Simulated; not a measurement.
# C9B4, r2SCAN: a self-consistent calculation at fixed positions

Program: an electronic-structure code (development build), plane waves with its own PAW datasets. The cell is a crystal's, with a point defect. It was generated, and needn't be a real material.

## Input

Lengths are in Å, energies in eV and positions fractional. Keys for the starting density, mixing and convergence are left out.

```yaml
crystal:
  lattice:
    - [7.229314, -0.005367, 0.050248]
    - [-0.005367, 7.226513, -0.029819]
    - [0.015284, -0.00907, 2.143245]
  atoms:
    - { symbol: C, position: [0.294265, 0.433858, 0.012228] }
    - { symbol: C, position: [0.567223, 0.299682, 0.001649] }
    - { symbol: C, position: [0.430564, 0.702278, 0.015714] }
    - { symbol: C, position: [0.79382, 0.067181, 0.032138] }
    - { symbol: C, position: [0.074008, 0.206026, 0.016299] }
    - { symbol: C, position: [0.20738, 0.93229, 0.994889] }
    - { symbol: C, position: [0.937853, 0.790224, 0.005718] }
    - { symbol: B, position: [0.17573, 0.672565, 0.507761] }
    - { symbol: B, position: [0.335085, 0.173537, 0.484518] }
    - { symbol: B, position: [0.828969, 0.327953, 0.477681] }
    - { symbol: B, position: [0.668573, 0.8293, 0.502517] }
    - { symbol: C, position: [0.000945, 0.502933, 0.994134] }
    - { symbol: C, position: [0.499071, 0.00028, 0.969847] }
kpoints:
  mp_grid: { grid: [3, 3, 8], shift: [0.5, 0.5, 0.0] }
magnetization:
  spin_polarized: false
scf:
  occupations: { method: fermi_dirac }
  lower_state_search: "off"
hamiltonian:
  pseudopotentials: { kind: paw }
  xc: r2scan
basis:
  ecutwfc: 500
```

## Result

- Free energy: -2844.5767 eV per cell, -218.8136 eV per atom (its zero depends on the PAW datasets)
- Energy extrapolated to zero smearing: -2844.5143 eV per cell
- Valence electrons: 48
- k-points at the start of the run: 37
- Spin: not polarised

Electrons near each atom are the smooth valence density's integral over a sphere (radii in Å: C 1.06, B 1.15). The spheres may overlap, only waves up to 11 Å⁻¹ are summed, and the values aren't ionic charges.

| Atom | Electrons |
|---|---|
| C 1 | 3.32 |
| C 2 | 3.29 |
| C 3 | 3.29 |
| C 4 | 3.31 |
| C 5 | 3.30 |
| C 6 | 3.31 |
| C 7 | 3.28 |
| B 8 | 2.57 |
| B 9 | 2.55 |
| B 10 | 2.43 |
| B 11 | 2.42 |
| C 12 | 3.43 |
| C 13 | 3.48 |

Long-wave Fourier components of the smooth valence density, as its integral over the cell times exp(-iG·r), in electrons:

| h k l | d, Å | Re | Im |
|---|---|---|---|
| 1 0 0 | 7.229 | 0.76 | -3.76 |
| 0 1 0 | 7.226 | 2.95 | -1.34 |
| 1 -1 0 | 5.114 | -4.00 | 2.24 |
| 1 1 0 | 5.107 | -1.32 | 3.31 |
| 2 0 0 | 3.614 | 2.08 | 1.30 |
| 0 2 0 | 3.613 | -1.77 | 1.81 |
| 2 -1 0 | 3.234 | -0.53 | -2.14 |
| 1 -2 0 | 3.234 | 1.17 | -0.73 |
| 2 1 0 | 3.231 | -3.23 | -0.22 |
| 1 2 0 | 3.230 | -0.63 | -2.00 |
| 2 -2 0 | 2.557 | -3.17 | 1.80 |
| 2 2 0 | 2.554 | -1.29 | -0.42 |
| 3 0 0 | 2.410 | -1.16 | 0.95 |
| 0 3 0 | 2.409 | 0.71 | -1.53 |

This state isn't known to be the ground state.
